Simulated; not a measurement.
# Rh5AlB2Fe2, revPBE: a self-consistent calculation at fixed positions

Program: an electronic-structure code (development build), plane waves with its own PAW datasets. The cell is a stack of two films. It was generated, and needn't be a real material.

## Input

Lengths are in Å, energies in eV and positions fractional. Keys for the starting density, mixing and convergence are left out.

```yaml
crystal:
  lattice:
    - [2.871004, 0.01427, 0.012304]
    - [0.706555, 2.612928, -0.028393]
    - [0.073721, -0.199074, 17.076942]
  atoms:
    - { symbol: Rh, position: [0.306395, 0.727093, 0.055524] }
    - { symbol: Rh, position: [0.636301, 0.133994, 0.16936] }
    - { symbol: Rh, position: [0.925991, 0.474494, 0.282281] }
    - { symbol: Rh, position: [0.313258, 0.728716, 0.388183] }
    - { symbol: Rh, position: [0.616688, 0.091241, 0.514077] }
    - { symbol: Al, position: [0.944966, 0.526795, 0.642279] }
    - { symbol: B, position: [0.946776, 0.001594, 0.85693] }
    - { symbol: B, position: [0.950005, 0.4752, 0.81071] }
    - { symbol: Fe, position: [0.45237, 0.108086, 0.752926] }
    - { symbol: Fe, position: [0.412015, 0.540848, 0.916177] }
kpoints:
  mp_grid: { grid: [6, 7, 1], shift: [0.0, 0.0, 0.5] }
magnetization:
  spin_polarized: false
scf:
  occupations: { method: cold, width: 0.2499 }
  lower_state_search: "off"
hamiltonian:
  pseudopotentials: { kind: paw }
  xc: revpbe
basis:
  ecutwfc: 420
```

## Result

- Free energy: -41857.8511 eV per cell, -4185.7851 eV per atom (its zero depends on the PAW datasets)
- Energy extrapolated to zero smearing: -41857.8627 eV per cell
- Valence electrons: 126
- k-points at the start of the run: 22
- Spin: not polarised

Electrons near each atom are the smooth valence density's integral over a sphere (radii in Å: Rh 1.40, Al 1.40, B 1.15, Fe 1.40). The spheres may overlap, only waves up to 11 Å⁻¹ are summed, and the values aren't ionic charges.

| Atom | Electrons |
|---|---|
| Rh 1 | 16.23 |
| Rh 2 | 16.46 |
| Rh 3 | 16.63 |
| Rh 4 | 16.45 |
| Rh 5 | 16.17 |
| Al 6 | 2.19 |
| B 7 | 3.73 |
| B 8 | 3.85 |
| Fe 9 | 16.37 |
| Fe 10 | 16.12 |

Long-wave Fourier components of the smooth valence density, as its integral over the cell times exp(-iG·r), in electrons:

| h k l | d, Å | Re | Im |
|---|---|---|---|
| 0 0 1 | 17.073 | 6.12 | -15.1 |
| 0 0 2 | 8.536 | -3.32 | 11.4 |
| 0 0 3 | 5.691 | -9.26 | -7.85 |
| 0 0 4 | 4.268 | 9.14 | -3.05 |
| 0 0 5 | 3.415 | -13.2 | 16.4 |
| 0 0 6 | 2.845 | -14.7 | -13.3 |
| 1 0 0 | 2.768 | -29.3 | -7.91 |
| 1 0 1 | 2.738 | 1.52 | -23.0 |
| 1 0 -1 | 2.726 | -11.6 | 2.56 |
| 1 0 2 | 2.644 | 2.92 | -7.81 |
| 1 0 -2 | 2.622 | -22.6 | -11.3 |
| 0 1 0 | 2.609 | 0.15 | 0.83 |
| 0 1 -1 | 2.588 | -18.8 | -2.60 |
| 0 1 1 | 2.570 | -3.91 | 13.9 |

This state isn't known to be the ground state.
